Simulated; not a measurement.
# Au2Ti2, BLYP with spin-orbit coupling: a self-consistent calculation at fixed positions

Program: an electronic-structure code (development build), plane waves with its own PAW datasets. The cell is a known structure type with other elements put in, at an estimated volume. It was generated, and needn't be a real material.

## Input

Lengths are in Å, energies in eV and positions fractional. Keys for the starting density, mixing and convergence are left out.

```yaml
crystal:
  lattice:
    - [3.971219, 0.0, 0.0]
    - [-1.985609, 3.439179, 0.0]
    - [0.0, 0.0, 5.07357]
  atoms:
    - { symbol: Au, position: [0.0, 0.0, 0.0] }
    - { symbol: Au, position: [0.0, 0.0, 0.5] }
    - { symbol: Ti, position: [0.3333, 0.6667, 0.25], spin: 1, spin_axis: [0.0, 0.0, 1.0] }
    - { symbol: Ti, position: [0.6666, 0.3333, 0.75], spin: 1, spin_axis: [0.0, 0.0, 1.0] }
kpoints:
  mp_grid: { grid: [5, 5, 4], shift: [0.0, 0.0, 0.0] }
magnetization:
  noncollinear: true
  spin_orbit: true
scf:
  occupations: { method: gaussian, width: 0.0615 }
hamiltonian:
  pseudopotentials: { kind: paw_fr }
  xc: blyp
basis:
  ecutwfc: 420
```

## Result

- Free energy: -31439.2283 eV per cell, -7859.8071 eV per atom (its zero depends on the PAW datasets)
- Energy extrapolated to zero smearing: -31439.2209 eV per cell
- Valence electrons: 62
- k-points at the start of the run: 45
- Spin: spinor wavefunctions
- Total spin moment of the cell: about (0.0, 0.0, 0.2) μB

Electrons near each atom are the smooth valence density's integral over a sphere (radii in Å: Au 1.40, Ti 1.40). The spheres may overlap, only waves up to 11 Å⁻¹ are summed, and the values aren't ionic charges. The spin moments are the program's own, under a smooth weight round each atom that overlaps its neighbours', so an atom can show some of a neighbour's spin and they needn't add up to the total.

| Atom | Electrons | Spin moment (x, y, z), μB |
|---|---|---|
| Au 1 | 18.38 | 0.00, 0.00, 0.02 |
| Au 2 | 18.38 | 0.00, 0.00, 0.02 |
| Ti 3 | 11.08 | 0.00, 0.00, 0.07 |
| Ti 4 | 11.08 | 0.00, 0.00, 0.07 |

Long-wave Fourier components of the smooth valence density, as its integral over the cell times exp(-iG·r), in electrons:

| h k l | d, Å | Re | Im |
|---|---|---|---|
| 0 1 0 | 3.439 | 17.9 | 0.00 |
| 1 -1 0 | 3.439 | 17.9 | 0.00 |
| 1 0 0 | 3.439 | 17.9 | 0.00 |
| 0 1 1 | 2.847 | 12.1 | 0.00 |
| 0 1 -1 | 2.847 | -12.1 | 0.00 |
| 1 0 1 | 2.847 | -12.1 | 0.00 |
| 1 0 -1 | 2.847 | 12.1 | 0.00 |
| 1 -1 1 | 2.847 | 12.1 | 0.00 |
| 1 -1 -1 | 2.847 | -12.1 | 0.00 |
| 0 0 2 | 2.537 | 7.21 | 0.00 |
| 0 1 2 | 2.042 | 19.4 | 0.00 |
| 0 1 -2 | 2.042 | 19.4 | 0.00 |
| 1 -1 2 | 2.042 | 19.4 | 0.00 |
| 1 -1 -2 | 2.042 | 19.4 | 0.00 |

This state isn't known to be the ground state.
